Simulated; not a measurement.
# Hg2Cr4B8, r2SCAN: a self-consistent calculation at fixed positions

Program: an electronic-structure code (development build), plane waves with its own PAW datasets. The cell is a known structure type with other elements put in, at an estimated volume. It was generated, and needn't be a real material.

## Input

Lengths are in Å, energies in eV and positions fractional. Keys for the starting density, mixing and convergence are left out.

```yaml
crystal:
  lattice:
    - [0.0, 4.265662, 4.265662]
    - [4.265662, 0.0, 4.265662]
    - [4.265662, 4.265662, 0.0]
  atoms:
    - { symbol: Hg, position: [0.375, 0.375, 0.375] }
    - { symbol: Hg, position: [0.625, 0.625, 0.625] }
    - { symbol: Cr, position: [0.0, 0.0, 0.0] }
    - { symbol: Cr, position: [0.5, 0.0, 0.0] }
    - { symbol: Cr, position: [0.0, 0.0, 0.5] }
    - { symbol: Cr, position: [0.0, 0.5, 0.0] }
    - { symbol: B, position: [0.22968, 0.22968, 0.22968] }
    - { symbol: B, position: [0.18904, 0.77032, 0.77032] }
    - { symbol: B, position: [0.22968, 0.22968, 0.81096] }
    - { symbol: B, position: [0.77032, 0.18904, 0.77032] }
    - { symbol: B, position: [0.81096, 0.22968, 0.22968] }
    - { symbol: B, position: [0.77032, 0.77032, 0.77032] }
    - { symbol: B, position: [0.22968, 0.81096, 0.22968] }
    - { symbol: B, position: [0.77032, 0.77032, 0.18904] }
kpoints:
  mp_grid: { grid: [4, 4, 4], shift: [0.0, 0.0, 0.0] }
magnetization:
  spin_polarized: false
scf:
  occupations: { method: fermi_dirac }
  lower_state_search: "off"
hamiltonian:
  pseudopotentials: { kind: paw }
  xc: r2scan
basis:
  ecutwfc: 500
```

## Result

- Free energy: -42421.2288 eV per cell, -3030.0878 eV per atom (its zero depends on the PAW datasets)
- Energy extrapolated to zero smearing: -42421.1181 eV per cell
- Valence electrons: 120
- k-points at the start of the run: 8
- Spin: not polarised

Electrons near each atom are the smooth valence density's integral over a sphere (radii in Å: Hg 1.40, Cr 1.40, B 1.15). The spheres may overlap, only waves up to 11 Å⁻¹ are summed, and the values aren't ionic charges.

| Atom | Electrons |
|---|---|
| Hg 1 | 18.98 |
| Hg 2 | 18.98 |
| Cr 3 | 14.63 |
| Cr 4 | 14.63 |
| Cr 5 | 14.63 |
| Cr 6 | 14.63 |
| B 7 | 3.10 |
| B 8 | 3.10 |
| B 9 | 3.10 |
| B 10 | 3.10 |
| B 11 | 3.10 |
| B 12 | 3.10 |
| B 13 | 3.10 |
| B 14 | 3.10 |

Long-wave Fourier components of the smooth valence density, as its integral over the cell times exp(-iG·r), in electrons:

| h k l | d, Å | Re | Im |
|---|---|---|---|
| 0 0 1 | 4.926 | 3.94 | 0.00 |
| 0 1 0 | 4.926 | 3.94 | 0.00 |
| 1 0 0 | 4.926 | 3.94 | 0.00 |
| 1 1 1 | 4.926 | -3.94 | 0.00 |
| 0 1 -1 | 3.016 | 25.7 | 0.00 |
| 1 0 -1 | 3.016 | 25.7 | 0.00 |
| 1 1 2 | 3.016 | -25.7 | 0.00 |
| 1 2 1 | 3.016 | -25.7 | 0.00 |
| 1 -1 0 | 3.016 | 25.7 | 0.00 |
| 2 1 1 | 3.016 | -25.7 | 0.00 |
| 0 1 2 | 2.572 | 31.4 | 0.00 |
| 0 2 1 | 2.572 | 31.4 | 0.00 |
| 1 0 2 | 2.572 | 31.4 | 0.00 |
| 1 1 -1 | 2.572 | -31.4 | 0.00 |

This state isn't known to be the ground state.
